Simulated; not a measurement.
# Cs2Au2Te2, PBE0: a self-consistent calculation at fixed positions

Program: an electronic-structure code (development build), plane waves with its own PAW datasets. The cell matches entry 1510107 of the Crystallography Open Database, at 1.036 times its volume per atom.

## Input

Lengths are in Å, energies in eV and positions fractional. Keys for the starting density, mixing and convergence are left out.

```yaml
crystal:
  lattice:
    - [6.284372, 0.0, 0.0]
    - [0.0, 5.389929, 0.0]
    - [0.0, 0.0, 7.256725]
  atoms:
    - { symbol: Cs, position: [0.25, 0.5, 0.7107] }
    - { symbol: Cs, position: [0.75, 0.5, 0.2893] }
    - { symbol: Au, position: [0.0, 0.0, 0.0] }
    - { symbol: Au, position: [0.5, 0.0, 0.0] }
    - { symbol: Te, position: [0.25, 0.0, 0.2907] }
    - { symbol: Te, position: [0.75, 0.0, 0.7093] }
kpoints:
  mp_grid: { grid: [2, 2, 2], shift: [0, 0, 0] }
magnetization:
  spin_polarized: false
scf:
  occupations: { method: fermi_dirac }
hamiltonian:
  pseudopotentials: { kind: paw }
  xc: pbe0
basis:
  ecutwfc: 420
```

## Result

The hybrid ran on the mesh above. Its free energy and density were then corrected to a 3×4×3 mesh, by adding the change that a PBE run showed between the two meshes.

- Free energy: -51620.0395 eV per cell, -8603.3399 eV per atom (its zero depends on the PAW datasets)
- Valence electrons: 88
- k-points at the start of the run: 8
- Spin: not polarised

Electrons near each atom are the smooth valence density's integral over a sphere (radii in Å: Cs 1.40, Au 1.40, Te 1.40). The spheres may overlap, only waves up to 11 Å⁻¹ are summed, and the values aren't ionic charges.

| Atom | Electrons |
|---|---|
| Cs 1 | 6.68 |
| Cs 2 | 6.68 |
| Au 3 | 17.87 |
| Au 4 | 17.87 |
| Te 5 | 14.18 |
| Te 6 | 14.18 |

Long-wave Fourier components of the smooth valence density, as its integral over the cell times exp(-iG·r), in electrons:

| h k l | d, Å | Re | Im |
|---|---|---|---|
| 0 0 1 | 7.257 | 24.0 | 0.00 |
| 0 1 0 | 5.390 | 46.9 | 0.00 |
| 1 0 1 | 4.751 | -13.9 | 0.00 |
| 1 0 -1 | 4.751 | 13.9 | 0.00 |
| 0 1 1 | 4.327 | 26.2 | 0.00 |
| 0 1 -1 | 4.327 | 26.2 | 0.00 |
| 0 0 2 | 3.628 | 0.64 | 0.00 |
| 1 1 1 | 3.564 | -28.5 | 0.00 |
| 1 1 -1 | 3.564 | 28.5 | 0.00 |
| 1 -1 1 | 3.564 | -28.5 | 0.00 |
| 1 -1 -1 | 3.564 | 28.5 | 0.00 |
| 1 0 2 | 3.142 | 6.60 | 0.00 |
| 1 0 -2 | 3.142 | -6.60 | 0.00 |
| 2 0 0 | 3.142 | -1.72 | 0.00 |

This state isn't known to be the ground state.
